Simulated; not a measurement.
# K16F15O, PBE: a self-consistent calculation at fixed positions

Program: an electronic-structure code (development build), plane waves with its own PAW datasets. The cell is a crystal's, with a point defect. It was generated, and needn't be a real material.

## Input

Lengths are in Å, energies in eV and positions fractional. Keys for the starting density, mixing and convergence are left out.

```yaml
crystal:
  lattice:
    - [-5.39765658, 5.39765658, 5.39765658]
    - [5.39765658, -5.39765658, 5.39765658]
    - [5.39765658, 5.39765658, -5.39765658]
  atoms:
    - { symbol: K, position: [0.0, 0.0, 0.0] }
    - { symbol: K, position: [0.0, 0.25, 0.75] }
    - { symbol: K, position: [0.0, 0.5, 0.5] }
    - { symbol: K, position: [0.0, 0.75, 0.25] }
    - { symbol: K, position: [0.25, 0.0, 0.75] }
    - { symbol: K, position: [0.25, 0.25, 0.5] }
    - { symbol: K, position: [0.25, 0.5, 0.25] }
    - { symbol: K, position: [0.25, 0.75, 0.0] }
    - { symbol: K, position: [0.5, 0.0, 0.5] }
    - { symbol: K, position: [0.5, 0.25, 0.25] }
    - { symbol: K, position: [0.5, 0.5, 0.0] }
    - { symbol: K, position: [0.5, 0.75, 0.75] }
    - { symbol: K, position: [0.75, 0.0, 0.25] }
    - { symbol: K, position: [0.75, 0.25, 0.0] }
    - { symbol: K, position: [0.75, 0.5, 0.75] }
    - { symbol: K, position: [0.75, 0.75, 0.5] }
    - { symbol: F, position: [0.5, 0.5, 0.5] }
    - { symbol: F, position: [0.5, 0.75, 0.25] }
    - { symbol: F, position: [0.5, 0.0, 0.0] }
    - { symbol: F, position: [0.5, 0.25, 0.75] }
    - { symbol: F, position: [0.75, 0.5, 0.25] }
    - { symbol: F, position: [0.75, 0.75, 0.0] }
    - { symbol: F, position: [0.75, 0.0, 0.75] }
    - { symbol: F, position: [0.75, 0.25, 0.5] }
    - { symbol: F, position: [0.0, 0.5, 0.0] }
    - { symbol: F, position: [0.0, 0.75, 0.75] }
    - { symbol: F, position: [0.0, 0.0, 0.5] }
    - { symbol: F, position: [0.0, 0.25, 0.25] }
    - { symbol: F, position: [0.25, 0.5, 0.75] }
    - { symbol: F, position: [0.25, 0.75, 0.5] }
    - { symbol: F, position: [0.25, 0.0, 0.25] }
    - { symbol: O, position: [0.25, 0.25, 0.0], spin: 1.0 }
kpoints:
  mp_grid: { grid: [3, 3, 3], shift: [0.5, 0.5, 0.5] }
magnetization:
  spin_polarized: true
scf:
  occupations: { method: fermi_dirac }
hamiltonian:
  pseudopotentials: { kind: paw }
  xc: pbe
basis:
  ecutwfc: 420
```

## Result

- Free energy: -37335.9100 eV per cell, -1166.7472 eV per atom (its zero depends on the PAW datasets)
- Energy extrapolated to zero smearing: -37335.8914 eV per cell
- Valence electrons: 255
- k-points at the start of the run: 14 (the crystal's symmetry wasn't imposed)
- Spin: collinear

Electrons near each atom are the smooth valence density's integral over a sphere (radii in Å: K 1.40, F 0.96, O 0.95). The spheres may overlap, only waves up to 11 Å⁻¹ are summed, and the values aren't ionic charges. The spin moments are the program's own, from other spheres that don't overlap.

| Atom | Electrons | Spin moment, μB |
|---|---|---|
| K 1 | 7.87 | 0.01 |
| K 2 | 7.87 | 0.01 |
| K 3 | 7.86 | 0.00 |
| K 4 | 7.86 | 0.00 |
| K 5 | 7.87 | 0.00 |
| K 6 | 7.87 | 0.00 |
| K 7 | 7.87 | 0.00 |
| K 8 | 7.87 | 0.00 |
| K 9 | 7.86 | 0.00 |
| K 10 | 7.87 | 0.01 |
| K 11 | 7.87 | 0.01 |
| K 12 | 7.86 | 0.00 |
| K 13 | 7.86 | 0.00 |
| K 14 | 7.86 | 0.00 |
| K 15 | 7.86 | 0.00 |
| K 16 | 7.86 | 0.00 |
| F 17 | 6.68 | 0.00 |
| F 18 | 6.68 | 0.00 |
| F 19 | 6.68 | 0.00 |
| F 20 | 6.68 | 0.00 |
| F 21 | 6.68 | 0.00 |
| F 22 | 6.68 | 0.00 |
| F 23 | 6.68 | 0.00 |
| F 24 | 6.68 | 0.00 |
| F 25 | 6.68 | 0.00 |
| F 26 | 6.68 | 0.00 |
| F 27 | 6.68 | 0.00 |
| F 28 | 6.68 | 0.00 |
| F 29 | 6.68 | 0.00 |
| F 30 | 6.68 | 0.00 |
| F 31 | 6.68 | 0.00 |
| O 32 | 5.38 | 0.91 |

Long-wave Fourier components of the smooth valence density, as its integral over the cell times exp(-iG·r), in electrons:

| h k l | d, Å | Re | Im |
|---|---|---|---|
| 0 0 1 | 7.633 | -1.05 | 0.00 |
| 0 1 0 | 7.633 | 0.00 | 1.05 |
| 0 1 -1 | 7.633 | 0.00 | 0.99 |
| 1 0 0 | 7.633 | 0.00 | 1.05 |
| 1 0 -1 | 7.633 | 0.00 | 1.05 |
| 1 -1 0 | 7.633 | -1.05 | 0.00 |
| 1 1 -1 | 5.398 | 1.05 | 0.00 |
| 1 -1 1 | 5.398 | -1.05 | 0.00 |
| 1 -1 -1 | 5.398 | -1.12 | 0.00 |
| 0 1 1 | 4.407 | 0.00 | 1.15 |
| 0 1 -2 | 4.407 | 0.00 | 1.02 |
| 0 2 -1 | 4.407 | 1.03 | 0.00 |
| 1 0 1 | 4.407 | 0.00 | 1.14 |
| 1 0 -2 | 4.407 | 0.00 | 1.09 |

This state isn't known to be the ground state.
